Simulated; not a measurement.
# B9O6, a composed functional: a self-consistent calculation at fixed positions

Program: an electronic-structure code (development build), plane waves with its own PAW datasets. The cell is a known structure type with other elements put in, at an estimated volume. It was generated, and needn't be a real material.

## Input

Lengths are in Å, energies in eV and positions fractional. Keys for the starting density, mixing and convergence are left out.

```yaml
crystal:
  lattice:
    - [2.148036, 3.720504, 0.0]
    - [-2.148036, 3.720504, 0.0]
    - [0.0, 0.0, 8.263284]
  atoms:
    - { symbol: B, position: [0.6009, 0.5468, 0.1282] }
    - { symbol: B, position: [0.8523, 0.6009, 0.46153] }
    - { symbol: B, position: [0.5468, 0.8523, 0.79487] }
    - { symbol: B, position: [0.1477, 0.4532, 0.8718] }
    - { symbol: B, position: [0.4532, 0.3991, 0.53847] }
    - { symbol: B, position: [0.3991, 0.1477, 0.20513] }
    - { symbol: B, position: [0.1607, 0.8393, 0.3333] }
    - { symbol: B, position: [0.0, 0.1607, 0.66663] }
    - { symbol: B, position: [0.8393, 0.0, 0.99997] }
    - { symbol: O, position: [0.3954, 0.8345, 0.2244] }
    - { symbol: O, position: [0.7701, 0.3954, 0.55773] }
    - { symbol: O, position: [0.8345, 0.7701, 0.89107] }
    - { symbol: O, position: [0.2299, 0.1655, 0.7756] }
    - { symbol: O, position: [0.1655, 0.6046, 0.44227] }
    - { symbol: O, position: [0.6046, 0.2299, 0.10893] }
kpoints:
  mp_grid: { grid: [5, 5, 2], shift: [0.0, 0.0, 0.0] }
magnetization:
  spin_polarized: false
scf:
  occupations: { method: tetrahedron }
  lower_state_search: "off"
hamiltonian:
  pseudopotentials: { kind: paw }
  xc: { exchange: r2scan, correlation: pbe }
basis:
  ecutwfc: 500
```

## Result

- Free energy: -4791.9034 eV per cell, -319.4602 eV per atom (its zero depends on the PAW datasets)
- Valence electrons: 63
- k-points at the start of the run: 10
- Spin: not polarised

Electrons near each atom are the smooth valence density's integral over a sphere (radii in Å: B 1.15, O 0.95). The spheres may overlap, only waves up to 11 Å⁻¹ are summed, and the values aren't ionic charges.

| Atom | Electrons |
|---|---|
| B 1 | 4.39 |
| B 2 | 4.39 |
| B 3 | 4.39 |
| B 4 | 4.39 |
| B 5 | 4.39 |
| B 6 | 4.39 |
| B 7 | 4.55 |
| B 8 | 4.55 |
| B 9 | 4.55 |
| O 10 | 6.33 |
| O 11 | 6.33 |
| O 12 | 6.33 |
| O 13 | 6.33 |
| O 14 | 6.33 |
| O 15 | 6.33 |

Long-wave Fourier components of the smooth valence density, as its integral over the cell times exp(-iG·r), in electrons:

| h k l | d, Å | Re | Im |
|---|---|---|---|
| 1 0 0 | 3.720 | -1.83 | 0.00 |
| 0 1 0 | 3.720 | -1.83 | 0.00 |
| 1 1 0 | 3.720 | -1.83 | 0.00 |
| 1 0 1 | 3.393 | -7.11 | 12.3 |
| 1 0 -1 | 3.393 | -2.37 | -4.11 |
| 0 1 1 | 3.393 | 14.2 | 0.00 |
| 0 1 -1 | 3.393 | 4.74 | 0.00 |
| 1 1 1 | 3.393 | -2.37 | -4.11 |
| 1 1 -1 | 3.393 | -7.11 | 12.3 |
| 1 0 2 | 2.765 | 11.0 | 19.1 |
| 1 0 -2 | 2.765 | -0.44 | 0.77 |
| 0 1 2 | 2.765 | -22.1 | 0.00 |
| 0 1 -2 | 2.765 | 0.89 | 0.00 |
| 1 1 2 | 2.765 | -0.44 | 0.77 |

This state isn't known to be the ground state.
